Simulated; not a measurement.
# Ti2S2, r2SCAN: a self-consistent calculation at fixed positions

Program: an electronic-structure code (development build), plane waves with its own PAW datasets. The cell is a known structure type with other elements put in, at an estimated volume. It was generated, and needn't be a real material.

## Input

Lengths are in Å, energies in eV and positions fractional. Keys for the starting density, mixing and convergence are left out.

```yaml
crystal:
  lattice:
    - [5.38469112, 2.69234556, 2.69234556]
    - [2.69234556, 5.38469112, 2.69234556]
    - [2.69234556, 2.69234556, 5.38469112]
  atoms:
    - { symbol: Ti, position: [0.0, 0.0, 0.0], spin: 2.0 }
    - { symbol: Ti, position: [0.5, 0.5, 0.5], spin: -2.0 }
    - { symbol: S, position: [0.25, 0.25, 0.25] }
    - { symbol: S, position: [0.75, 0.75, 0.75] }
kpoints:
  mp_grid: { grid: [6, 6, 6], shift: [0.5, 0.5, 0.5] }
magnetization:
  spin_polarized: true
scf:
  occupations: { method: fermi_dirac }
hamiltonian:
  pseudopotentials: { kind: paw }
  xc: r2scan
basis:
  ecutwfc: 500
```

## Result

- Free energy: -6825.5008 eV per cell, -1706.3752 eV per atom (its zero depends on the PAW datasets)
- Energy extrapolated to zero smearing: -6825.4581 eV per cell
- Valence electrons: 36
- k-points at the start of the run: 28
- Spin: collinear
- Total spin moment of the cell: about 0.0 μB

Electrons near each atom are the smooth valence density's integral over a sphere (radii in Å: Ti 1.40, S 1.32). The spheres may overlap, only waves up to 11 Å⁻¹ are summed, and the values aren't ionic charges. The spin moments are the program's own, from other spheres that don't overlap.

| Atom | Electrons | Spin moment, μB |
|---|---|---|
| Ti 1 | 10.60 | 1.45 |
| Ti 2 | 10.60 | -1.45 |
| S 3 | 5.43 | 0.00 |
| S 4 | 5.43 | 0.00 |

Long-wave Fourier components of the smooth valence density, as the integral over the cell of the density times exp(-iG·r), in electrons:

| h k l | d, Å | Re | Im |
|---|---|---|---|
| 0 1 1 | 3.109 | 9.33 | 0.00 |
| 1 0 1 | 3.109 | 9.33 | 0.00 |
| 1 1 0 | 3.109 | 9.33 | 0.00 |
| 2 2 2 | 3.109 | 9.37 | 0.00 |
| 1 1 2 | 2.692 | 17.6 | 0.00 |
| 1 2 1 | 2.692 | 17.6 | 0.00 |
| 2 1 1 | 2.692 | 17.6 | 0.00 |
| 0 1 -1 | 1.904 | 10.3 | 0.00 |
| 1 0 -1 | 1.904 | 10.3 | 0.00 |
| 1 -1 0 | 1.904 | 10.3 | 0.00 |
| 2 3 3 | 1.904 | 10.5 | 0.00 |
| 3 2 3 | 1.904 | 10.5 | 0.00 |
| 3 3 2 | 1.904 | 10.5 | 0.00 |
| 1 2 3 | 1.623 | 7.01 | 0.00 |

This state isn't known to be the ground state.
